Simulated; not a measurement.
# Ga2Ca2N2, PBE: a self-consistent calculation at fixed positions

Program: an electronic-structure code (development build), plane waves with its own PAW datasets. The cell is strained, with displaced atoms. It was generated, and needn't be a real material.

## Input

Lengths are in Å, energies in eV and positions fractional. Keys for the starting density, mixing and convergence are left out.

```yaml
crystal:
  lattice:
    - [3.43561, 0.032389, 0.071451]
    - [0.032389, 3.789011, -0.072135]
    - [0.151268, -0.152715, 7.466806]
  atoms:
    - { symbol: Ga, position: [0.001353, 0.47802, 0.06378] }
    - { symbol: Ga, position: [0.532164, 0.035804, 0.929643] }
    - { symbol: Ca, position: [0.985688, 0.518675, 0.670089] }
    - { symbol: Ca, position: [0.526662, 0.997905, 0.347232] }
    - { symbol: "N", position: [0.994594, 0.472423, 0.324635] }
    - { symbol: "N", position: [0.435525, 0.980555, 0.649447] }
kpoints:
  mp_grid: { grid: [5, 5, 3], shift: [0.0, 0.0, 0.0] }
magnetization:
  spin_polarized: false
scf:
  occupations: { method: fermi_dirac }
  lower_state_search: "off"
hamiltonian:
  pseudopotentials: { kind: paw }
  xc: pbe
basis:
  ecutwfc: 420
```

## Result

- Free energy: -11970.9064 eV per cell, -1995.1511 eV per atom (its zero depends on the PAW datasets)
- Energy extrapolated to zero smearing: -11970.8810 eV per cell
- Valence electrons: 56
- k-points at the start of the run: 38
- Spin: not polarised

Electrons near each atom are the smooth valence density's integral over a sphere (radii in Å: Ga 1.40, Ca 1.40, N 1.02). The spheres may overlap, only waves up to 11 Å⁻¹ are summed, and the values aren't ionic charges.

| Atom | Electrons |
|---|---|
| Ga 1 | 12.27 |
| Ga 2 | 12.08 |
| Ca 3 | 8.59 |
| Ca 4 | 8.63 |
| N 5 | 4.71 |
| N 6 | 4.70 |

Long-wave Fourier components of the smooth valence density, as its integral over the cell times exp(-iG·r), in electrons:

| h k l | d, Å | Re | Im |
|---|---|---|---|
| 0 0 1 | 7.458 | 7.63 | 0.55 |
| 0 1 0 | 3.786 | -0.07 | -3.00 |
| 0 0 2 | 3.729 | 3.96 | 0.60 |
| 1 0 0 | 3.433 | 0.56 | 2.09 |
| 0 1 -1 | 3.432 | -0.31 | -7.24 |
| 0 1 1 | 3.323 | -2.57 | 0.09 |
| 1 0 1 | 3.169 | 2.00 | -1.88 |
| 1 0 -1 | 3.070 | 0.40 | 5.03 |
| 0 1 -2 | 2.712 | -0.61 | -18.3 |
| 0 1 2 | 2.605 | 3.02 | 13.6 |
| 1 0 2 | 2.580 | -4.23 | -15.0 |
| 1 1 0 | 2.568 | -30.9 | 1.12 |
| 1 -1 0 | 2.519 | -31.3 | 0.49 |
| 0 0 3 | 2.486 | 20.0 | 0.23 |

This state isn't known to be the ground state.
